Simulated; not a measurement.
# Ni2Ag2O4, PBE with spin-orbit coupling: a self-consistent calculation at fixed positions

Program: an electronic-structure code (development build), plane waves with its own PAW datasets. The cell is strained, with displaced atoms. It was generated, and needn't be a real material.

## Input

Lengths are in Å, energies in eV and positions fractional. Keys for the starting density, mixing and convergence are left out.

```yaml
crystal:
  lattice:
    - [4.363301, 2.455752, 0.037864]
    - [-1.461733, 2.468395, -0.028843]
    - [1.523924, 0.789318, 6.214078]
  atoms:
    - { symbol: Ni, position: [0.990375, 0.53893, 0.487942], spin: 2, spin_axis: [0.23639, 0.12244, 0.96391] }
    - { symbol: Ni, position: [0.497387, 0.971107, 0.496282], spin: -2, spin_axis: [0.23639, 0.12244, 0.96391] }
    - { symbol: Ag, position: [0.027795, 0.053949, 0.957828] }
    - { symbol: Ag, position: [0.505077, 0.511192, 0.998032] }
    - { symbol: O, position: [0.406114, 0.524255, 0.342796] }
    - { symbol: O, position: [0.861284, 0.012896, 0.350789] }
    - { symbol: O, position: [0.121706, 0.993777, 0.642336] }
    - { symbol: O, position: [0.607647, 0.550586, 0.675356] }
kpoints:
  mp_grid: { grid: [4, 6, 3], shift: [0.0, 0.0, 0.0] }
magnetization:
  noncollinear: true
  spin_orbit: true
scf:
  occupations: { method: cold, width: 0.0759 }
hamiltonian:
  pseudopotentials: { kind: paw_fr }
  xc: pbe
basis:
  ecutwfc: 420
```

## Result

- Free energy: -29129.1652 eV per cell, -3641.1456 eV per atom (its zero depends on the PAW datasets)
- Energy extrapolated to zero smearing: -29129.1650 eV per cell
- Valence electrons: 98
- k-points at the start of the run: 72
- Spin: spinor wavefunctions
- Total spin moment of the cell: about (0.4, 0.1, -0.1) μB

Electrons near each atom are the smooth valence density's integral over a sphere (radii in Å: Ni 1.38, Ag 1.40, O 0.95). The spheres may overlap, only waves up to 11 Å⁻¹ are summed, and the values aren't ionic charges. The spin moments are the program's own, under a smooth weight round each atom that overlaps its neighbours', so an atom can show some of a neighbour's spin and they needn't add up to the total.

| Atom | Electrons | Spin moment (x, y, z), μB |
|---|---|---|
| Ni 1 | 18.57 | 0.75, 0.24, -0.13 |
| Ni 2 | 19.14 | -0.42, -0.15, 0.04 |
| Ag 3 | 18.18 | 0.00, 0.00, 0.00 |
| Ag 4 | 18.20 | 0.00, 0.00, 0.00 |
| O 5 | 5.71 | -0.03, -0.01, 0.00 |
| O 6 | 5.68 | 0.09, 0.03, -0.02 |
| O 7 | 5.74 | 0.07, 0.02, -0.01 |
| O 8 | 5.67 | -0.01, -0.01, -0.01 |

Long-wave Fourier components of the smooth valence density, as its integral over the cell times exp(-iG·r), in electrons:

| h k l | d, Å | Re | Im |
|---|---|---|---|
| 0 0 1 | 6.200 | -12.1 | 3.20 |
| 1 0 0 | 4.816 | -1.57 | -0.79 |
| 1 0 1 | 4.435 | 0.64 | 0.43 |
| 1 0 -1 | 3.382 | -2.04 | -5.25 |
| 0 0 2 | 3.100 | 44.4 | 9.95 |
| 1 0 2 | 3.007 | -0.78 | 4.42 |
| 0 1 0 | 2.868 | -0.27 | 4.20 |
| 0 1 -1 | 2.622 | -2.37 | -12.0 |
| 0 1 1 | 2.584 | -1.80 | -5.78 |
| 2 0 1 | 2.485 | 8.71 | -4.44 |
| 1 -1 0 | 2.481 | 8.92 | 2.11 |
| 1 1 0 | 2.447 | 6.96 | -7.78 |
| 1 -1 1 | 2.440 | 45.0 | 7.89 |
| 2 0 0 | 2.408 | 45.7 | -2.63 |

This state isn't known to be the ground state.
